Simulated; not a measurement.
# Zn7Te7, PBE: a self-consistent calculation at fixed positions

Program: an electronic-structure code (development build), plane waves with its own PAW datasets. The cell is a slab in vacuum. It was generated, and needn't be a real material.

## Input

Lengths are in Å, energies in eV and positions fractional. Keys for the starting density, mixing and convergence are left out.

```yaml
crystal:
  lattice:
    - [4.400689, 0.0, 0.0]
    - [2.068035, 3.493321, 0.0]
    - [0.0, 0.0, 40.53179237]
  atoms:
    - { symbol: Zn, position: [0.955383, 0.025489, 0.20971192] }
    - { symbol: Zn, position: [0.589875, 0.524962, 0.2979795] }
    - { symbol: Zn, position: [0.238197, 0.13929, 0.38340536] }
    - { symbol: Zn, position: [0.845578, 0.84552, 0.46633584] }
    - { symbol: Zn, position: [0.550141, 0.487796, 0.57231586] }
    - { symbol: Zn, position: [0.27579, 0.053888, 0.65105165] }
    - { symbol: Zn, position: [0.96535, 0.635956, 0.73905787] }
    - { symbol: Te, position: [0.17454, 0.186165, 0.25517006] }
    - { symbol: Te, position: [0.899668, 0.862444, 0.34800358] }
    - { symbol: Te, position: [0.657132, 0.434942, 0.43148356] }
    - { symbol: Te, position: [0.196204, 0.10365, 0.52880453] }
    - { symbol: Te, position: [0.820492, 0.704882, 0.6023316] }
    - { symbol: Te, position: [0.51137, 0.411681, 0.69945862] }
    - { symbol: Te, position: [0.218326, 0.993751, 0.79028808] }
kpoints:
  mp_grid: { grid: [5, 5, 1], shift: [0.0, 0.0, 0.0] }
magnetization:
  spin_polarized: false
scf:
  occupations: { method: fermi_dirac }
  lower_state_search: "off"
hamiltonian:
  pseudopotentials: { kind: paw }
  xc: pbe
efield:
  axis: 3
  dipole_correction: true
  amplitude: -0.059
basis:
  ecutwfc: 420
```

## Result

- Free energy: -72090.4272 eV per cell, -5149.3162 eV per atom (its zero depends on the PAW datasets)
- Energy extrapolated to zero smearing: -72090.2996 eV per cell
- Valence electrons: 196
- k-points at the start of the run: 13
- Spin: not polarised

Electrons near each atom are the smooth valence density's integral over a sphere (radii in Å: Zn 1.40, Te 1.40). The spheres may overlap, only waves up to 11 Å⁻¹ are summed, and the values aren't ionic charges.

| Atom | Electrons |
|---|---|
| Zn 1 | 11.08 |
| Zn 2 | 10.87 |
| Zn 3 | 10.98 |
| Zn 4 | 11.04 |
| Zn 5 | 11.44 |
| Zn 6 | 10.87 |
| Zn 7 | 10.91 |
| Te 8 | 14.15 |
| Te 9 | 14.06 |
| Te 10 | 14.15 |
| Te 11 | 13.96 |
| Te 12 | 14.27 |
| Te 13 | 14.05 |
| Te 14 | 13.85 |

Long-wave Fourier components of the smooth valence density, as its integral over the cell times exp(-iG·r), in electrons:

| h k l | d, Å | Re | Im |
|---|---|---|---|
| 0 0 1 | 40.532 | -93.3 | 0.80 |
| 0 0 2 | 20.266 | -34.4 | 0.89 |
| 0 0 3 | 13.511 | 16.0 | 1.32 |
| 0 0 4 | 10.133 | 17.8 | -4.09 |
| 0 0 5 | 8.106 | 16.4 | 2.16 |
| 0 0 6 | 6.755 | -23.1 | -2.68 |
| 0 0 7 | 5.790 | -0.61 | 2.33 |
| 0 0 8 | 5.066 | -8.01 | 8.81 |
| 0 0 9 | 4.503 | 13.3 | -15.2 |
| 0 0 10 | 4.053 | 1.15 | 1.82 |
| 1 0 0 | 3.787 | 13.3 | -2.87 |
| 1 0 1 | 3.770 | 15.8 | -25.1 |
| 1 0 -1 | 3.770 | -7.91 | 2.11 |
| 1 0 2 | 3.722 | -13.3 | 25.2 |

This state isn't known to be the ground state.
